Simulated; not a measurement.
# CaAs6, r2SCAN with spin-orbit coupling: a self-consistent calculation at fixed positions

Program: an electronic-structure code (development build), plane waves with its own PAW datasets. The cell is a known structure type with other elements put in, at an estimated volume. It was generated, and needn't be a real material.

## Input

Lengths are in Å, energies in eV and positions fractional. Keys for the starting density, mixing and convergence are left out.

```yaml
crystal:
  lattice:
    - [5.467805, 0.0, 0.0]
    - [0.0, 5.467805, 0.0]
    - [0.0, 0.0, 5.467805]
  atoms:
    - { symbol: Ca, position: [0.0, 0.0, 0.0] }
    - { symbol: As, position: [0.5, 0.5, 0.2] }
    - { symbol: As, position: [0.5, 0.5, 0.8] }
    - { symbol: As, position: [0.2, 0.5, 0.5] }
    - { symbol: As, position: [0.8, 0.5, 0.5] }
    - { symbol: As, position: [0.5, 0.2, 0.5] }
    - { symbol: As, position: [0.5, 0.8, 0.5] }
kpoints:
  mp_grid: { grid: [4, 4, 4], shift: [0.5, 0.5, 0.5] }
magnetization:
  noncollinear: true
  spin_orbit: true
scf:
  occupations: { method: cold, width: 0.0175 }
hamiltonian:
  pseudopotentials: { kind: paw_fr }
  xc: r2scan
basis:
  ecutwfc: 500
```

## Result

- Free energy: -30977.4822 eV per cell, -4425.3546 eV per atom (its zero depends on the PAW datasets)
- Energy extrapolated to zero smearing: -30977.4817 eV per cell
- Valence electrons: 100
- k-points at the start of the run: 4
- Spin: spinor wavefunctions, with every site's spin moment under 0.01 μB

Electrons near each atom are the smooth valence density's integral over a sphere (radii in Å: Ca 1.40, As 1.40). The spheres may overlap, only waves up to 11 Å⁻¹ are summed, and the values aren't ionic charges.

| Atom | Electrons |
|---|---|
| Ca 1 | 8.14 |
| As 2 | 14.91 |
| As 3 | 14.91 |
| As 4 | 14.91 |
| As 5 | 14.91 |
| As 6 | 14.91 |
| As 7 | 14.91 |

Long-wave Fourier components of the smooth valence density, as its integral over the cell times exp(-iG·r), in electrons:

| h k l | d, Å | Re | Im |
|---|---|---|---|
| 0 0 1 | 5.468 | -36.3 | 0.00 |
| 0 1 0 | 5.468 | -36.3 | 0.00 |
| 1 0 0 | 5.468 | -36.3 | 0.00 |
| 0 1 1 | 3.866 | 15.2 | 0.00 |
| 0 1 -1 | 3.866 | 15.2 | 0.00 |
| 1 0 1 | 3.866 | 15.2 | 0.00 |
| 1 0 -1 | 3.866 | 15.2 | 0.00 |
| 1 1 0 | 3.866 | 15.2 | 0.00 |
| 1 -1 0 | 3.866 | 15.2 | 0.00 |
| 1 1 1 | 3.157 | 25.0 | 0.00 |
| 1 1 -1 | 3.157 | 25.0 | 0.00 |
| 1 -1 1 | 3.157 | 25.0 | 0.00 |
| 1 -1 -1 | 3.157 | 25.0 | 0.00 |
| 0 0 2 | 2.734 | 27.6 | 0.00 |

This state isn't known to be the ground state.
